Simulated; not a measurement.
# F6NaBiCs2, B3LYP: a self-consistent calculation at fixed positions

Program: an electronic-structure code (development build), plane waves with its own PAW datasets. The cell is strained, with displaced atoms. It was generated, and needn't be a real material.

## Input

Lengths are in Å, energies in eV and positions fractional. Keys for the starting density, mixing and convergence are left out.

```yaml
crystal:
  lattice:
    - [0.028332, 4.687091, 4.658582]
    - [4.667147, 0.045072, 4.641841]
    - [4.727162, 4.730365, -0.014943]
  atoms:
    - { symbol: F, position: [0.739918, 0.23414, 0.247135] }
    - { symbol: F, position: [0.244378, 0.768016, 0.22617] }
    - { symbol: F, position: [0.225411, 0.742075, 0.755579] }
    - { symbol: F, position: [0.741679, 0.238832, 0.779961] }
    - { symbol: F, position: [0.260538, 0.243713, 0.730924] }
    - { symbol: F, position: [0.755261, 0.741411, 0.25443] }
    - { symbol: Na, position: [0.484428, 0.497504, 0.509147] }
    - { symbol: Bi, position: [0.020972, 0.009361, 0.963277] }
    - { symbol: Cs, position: [0.251623, 0.268602, 0.227176] }
    - { symbol: Cs, position: [0.75183, 0.756098, 0.749356] }
kpoints:
  mp_grid: { grid: [2, 2, 2], shift: [0, 0, 0] }
magnetization:
  spin_polarized: false
scf:
  occupations: { method: fermi_dirac, width: 0.0113 }
hamiltonian:
  pseudopotentials: { kind: paw }
  xc: b3lyp
basis:
  ecutwfc: 420
```

## Result

The hybrid ran on the mesh above. Its free energy and density were then corrected to a 4×4×4 mesh, by adding the change that a BLYP run showed between the two meshes.

- Free energy: -30150.6207 eV per cell, -3015.0621 eV per atom (its zero depends on the PAW datasets)
- Valence electrons: 84
- k-points at the start of the run: 8
- Spin: not polarised

Electrons near each atom are the smooth valence density's integral over a sphere (radii in Å: F 0.96, Na 1.40, Bi 1.40, Cs 1.40). The spheres may overlap, only waves up to 11 Å⁻¹ are summed, and the values aren't ionic charges.

| Atom | Electrons |
|---|---|
| F 1 | 6.69 |
| F 2 | 6.71 |
| F 3 | 6.72 |
| F 4 | 6.72 |
| F 5 | 6.73 |
| F 6 | 6.69 |
| Na 7 | 8.31 |
| Bi 8 | 12.55 |
| Cs 9 | 6.68 |
| Cs 10 | 6.68 |

Long-wave Fourier components of the smooth valence density, as its integral over the cell times exp(-iG·r), in electrons:

| h k l | d, Å | Re | Im |
|---|---|---|---|
| 0 0 1 | 5.444 | 5.86 | 2.90 |
| 1 1 1 | 5.421 | 4.96 | 0.07 |
| 1 0 0 | 5.378 | 3.85 | -2.11 |
| 0 1 0 | 5.352 | 4.59 | -0.70 |
| 1 0 1 | 4.686 | 20.6 | 1.62 |
| 0 1 1 | 4.682 | 20.2 | 1.37 |
| 1 1 0 | 4.658 | 20.0 | 2.50 |
| 1 1 2 | 3.344 | 11.2 | 1.99 |
| 1 0 -1 | 3.313 | 10.3 | -2.11 |
| 2 1 1 | 3.304 | 10.4 | 2.91 |
| 0 1 -1 | 3.303 | 10.9 | -2.01 |
| 1 2 1 | 3.291 | 11.2 | -4.48 |
| 1 -1 0 | 3.281 | 10.8 | -1.87 |
| 0 1 2 | 2.842 | 0.10 | 3.12 |

This state isn't known to be the ground state.
